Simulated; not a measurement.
# Zr2Si2, PBE: a self-consistent calculation at fixed positions

Program: an electronic-structure code (development build), plane waves with its own PAW datasets. The cell is a known structure type with other elements put in, at an estimated volume. It was generated, and needn't be a real material.

## Input

Lengths are in Å, energies in eV and positions fractional. Keys for the starting density, mixing and convergence are left out.

```yaml
crystal:
  lattice:
    - [3.414588, 0.0, 0.0]
    - [-1.707294, 2.957122, 0.0]
    - [0.0, 0.0, 5.741657]
  atoms:
    - { symbol: Zr, position: [0.0, 0.0, 0.0] }
    - { symbol: Zr, position: [0.0, 0.0, 0.5] }
    - { symbol: Si, position: [0.33333, 0.66667, 0.25] }
    - { symbol: Si, position: [0.66666, 0.33333, 0.75] }
kpoints:
  mp_grid: { grid: [6, 6, 3], shift: [0.0, 0.0, 0.5] }
magnetization:
  spin_polarized: false
scf:
  occupations: { method: fermi_dirac, width: 0.0954 }
  lower_state_search: "off"
hamiltonian:
  pseudopotentials: { kind: paw }
  xc: pbe
basis:
  ecutwfc: 420
```

## Result

- Free energy: -9636.3241 eV per cell, -2409.0810 eV per atom (its zero depends on the PAW datasets)
- Energy extrapolated to zero smearing: -9636.2832 eV per cell
- Valence electrons: 32
- k-points at the start of the run: 14
- Spin: not polarised

Electrons near each atom are the smooth valence density's integral over a sphere (radii in Å: Zr 1.40, Si 1.40). The spheres may overlap, only waves up to 11 Å⁻¹ are summed, and the values aren't ionic charges.

| Atom | Electrons |
|---|---|
| Zr 1 | 10.92 |
| Zr 2 | 10.92 |
| Si 3 | 4.27 |
| Si 4 | 4.27 |

Long-wave Fourier components of the smooth valence density, as its integral over the cell times exp(-iG·r), in electrons:

| h k l | d, Å | Re | Im |
|---|---|---|---|
| 1 0 0 | 2.957 | 10.8 | 0.00 |
| 1 -1 0 | 2.957 | 10.8 | 0.00 |
| 0 1 0 | 2.957 | 10.8 | 0.00 |
| 0 0 2 | 2.871 | 9.29 | 0.00 |
| 1 0 1 | 2.629 | -1.30 | 0.00 |
| 1 0 -1 | 2.629 | 1.30 | 0.00 |
| 1 -1 1 | 2.629 | 1.30 | 0.00 |
| 1 -1 -1 | 2.629 | -1.30 | 0.00 |
| 0 1 1 | 2.629 | 1.30 | 0.00 |
| 0 1 -1 | 2.629 | -1.30 | 0.00 |
| 0 1 2 | 2.060 | 6.71 | 0.00 |
| 0 1 -2 | 2.060 | 6.71 | 0.00 |
| 1 0 2 | 2.060 | 6.71 | 0.00 |
| 1 0 -2 | 2.060 | 6.71 | 0.00 |

This state isn't known to be the ground state.
